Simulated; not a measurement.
# Ba2Ge2O6Mg, r2SCAN: a self-consistent calculation at fixed positions

Program: an electronic-structure code (development build), plane waves with its own PAW datasets. The cell is a known structure type with other elements put in, at an estimated volume. It was generated, and needn't be a real material.

## Input

Lengths are in Å, energies in eV and positions fractional. Keys for the starting density, mixing and convergence are left out.

```yaml
crystal:
  lattice:
    - [2.762525, 4.78483, 0.0]
    - [-2.762525, 4.78483, 0.0]
    - [0.0, -3.189887, 5.694297]
  atoms:
    - { symbol: Ba, position: [0.22414, 0.22414, 0.67242] }
    - { symbol: Ba, position: [0.77586, 0.77586, 0.32758] }
    - { symbol: Ge, position: [0.4099, 0.4099, 0.2297] }
    - { symbol: Ge, position: [0.5901, 0.5901, 0.7703] }
    - { symbol: O, position: [0.2606, 0.7083, 0.2295] }
    - { symbol: O, position: [0.2606, 0.2606, 0.2295] }
    - { symbol: O, position: [0.7083, 0.2606, 0.2295] }
    - { symbol: O, position: [0.7394, 0.2917, 0.7705] }
    - { symbol: O, position: [0.2917, 0.7394, 0.7705] }
    - { symbol: O, position: [0.7394, 0.7394, 0.7705] }
    - { symbol: Mg, position: [0.0, 0.0, 0.0] }
kpoints:
  mp_grid: { grid: [4, 4, 3], shift: [0.0, 0.0, 0.0] }
magnetization:
  spin_polarized: false
scf:
  occupations: { method: tetrahedron }
  lower_state_search: "off"
hamiltonian:
  pseudopotentials: { kind: paw }
  xc: r2scan
basis:
  ecutwfc: 500
```

## Result

- Free energy: -25862.3130 eV per cell, -2351.1194 eV per atom (its zero depends on the PAW datasets)
- Valence electrons: 94
- k-points at the start of the run: 17
- Spin: not polarised

Electrons near each atom are the smooth valence density's integral over a sphere (radii in Å: Ba 1.40, Ge 1.40, O 0.95, Mg 1.40). The spheres may overlap, only waves up to 11 Å⁻¹ are summed, and the values aren't ionic charges.

| Atom | Electrons |
|---|---|
| Ba 1 | 7.44 |
| Ba 2 | 7.44 |
| Ge 3 | 19.20 |
| Ge 4 | 19.20 |
| O 5 | 6.18 |
| O 6 | 6.18 |
| O 7 | 6.18 |
| O 8 | 6.18 |
| O 9 | 6.18 |
| O 10 | 6.18 |
| Mg 11 | 9.15 |

Long-wave Fourier components of the smooth valence density, as its integral over the cell times exp(-iG·r), in electrons:

| h k l | d, Å | Re | Im |
|---|---|---|---|
| 0 0 1 | 5.694 | 9.54 | 0.00 |
| 0 1 0 | 4.607 | -13.5 | 0.00 |
| 1 0 0 | 4.607 | -13.5 | 0.00 |
| 1 1 -1 | 4.607 | -13.5 | 0.00 |
| 0 1 -1 | 4.175 | 17.4 | 0.00 |
| 1 1 0 | 4.175 | 17.4 | 0.00 |
| 1 0 -1 | 4.175 | 17.4 | 0.00 |
| 0 1 1 | 3.186 | -9.41 | 0.00 |
| 1 0 1 | 3.186 | -9.41 | 0.00 |
| 1 1 -2 | 3.186 | -9.41 | 0.00 |
| 0 0 2 | 2.847 | -40.1 | 0.00 |
| 0 1 -2 | 2.780 | 34.0 | 0.00 |
| 1 1 1 | 2.780 | 34.0 | 0.00 |
| 1 0 -2 | 2.780 | 34.0 | 0.00 |

This state isn't known to be the ground state.
